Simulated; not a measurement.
# MnNi, PBE: a self-consistent calculation at fixed positions

Program: an electronic-structure code (development build), plane waves with its own PAW datasets. The cell is a known structure type with other elements put in, at an estimated volume, with no exact symmetry. It was generated, and needn't be a real material.

## Input

Lengths are in Å, energies in eV and positions fractional. Keys for the starting density, mixing and convergence are left out.

```yaml
crystal:
  lattice:
    - [2.56184724, 0.06259205, 0.01783314]
    - [-0.0464866, 2.65805938, 0.01162039]
    - [-0.03662551, -0.12578032, 3.64785082]
  atoms:
    - { symbol: Mn, position: [0.020995759, 0.982110836, 0.989011472], spin: 3.63, spin_axis: [-0.20667, 0.84922, 0.48592] }
    - { symbol: Ni, position: [0.494021841, 0.518668996, 0.494098799], spin: 1.62, spin_axis: [-0.01803, -0.4146, -0.90982] }
kpoints:
  mp_grid: { grid: [7, 7, 5], shift: [0.5, 0.0, 0.5] }
magnetization:
  noncollinear: true
  spin_orbit: false
scf:
  occupations: { method: fermi_dirac }
hamiltonian:
  pseudopotentials: { kind: paw }
  xc: pbe
basis:
  ecutwfc: 420
```

## Result

The moments were held by a constraint that the input above leaves out: spin_locking {"lock_directions": true}.

- Free energy: -9738.3268 eV per cell, -4869.1634 eV per atom (its zero depends on the PAW datasets)
- Energy extrapolated to zero smearing: -9738.2662 eV per cell
- Valence electrons: 33
- k-points at the start of the run: 123
- Spin: spinor wavefunctions
- Total spin moment of the cell: about (-0.6, 2.5, 1.4) μB

Electrons near each atom are the smooth valence density's integral over a sphere (radii in Å: Mn 1.40, Ni 1.38). The spheres may overlap, only waves up to 11 Å⁻¹ are summed, and the values aren't ionic charges. The spin moments are the program's own, under a smooth weight round each atom that overlaps its neighbours', so an atom can show some of a neighbour's spin and they needn't add up to the total.

| Atom | Electrons | Spin moment (x, y, z), μB |
|---|---|---|
| Mn 1 | 14.60 | -0.57, 2.35, 1.34 |
| Ni 2 | 17.81 | -0.01, 0.05, 0.03 |

Long-wave Fourier components of the smooth valence density, as the integral over the cell of the density times exp(-iG·r), in electrons:

| h k l | d, Å | Re | Im |
|---|---|---|---|
| 0 0 1 | 3.648 | -3.24 | 0.25 |
| 0 1 0 | 2.657 | -3.17 | 2.58 |
| 1 0 0 | 2.563 | -3.26 | -1.70 |
| 0 1 -1 | 2.179 | 19.1 | -1.36 |
| 0 1 1 | 2.118 | 18.7 | 0.55 |
| 1 0 -1 | 2.101 | 18.5 | -1.56 |
| 1 0 1 | 2.093 | 18.6 | 0.32 |
| 1 1 0 | 1.851 | 16.6 | -0.91 |
| 1 -1 0 | 1.838 | 16.2 | -0.15 |
| 0 0 2 | 1.824 | 16.3 | 1.65 |
| 1 1 -1 | 1.667 | -2.69 | 0.49 |
| 1 -1 1 | 1.654 | -2.65 | -2.71 |
| 1 1 1 | 1.635 | -2.70 | 0.66 |
| 1 -1 -1 | 1.630 | -2.92 | -2.82 |
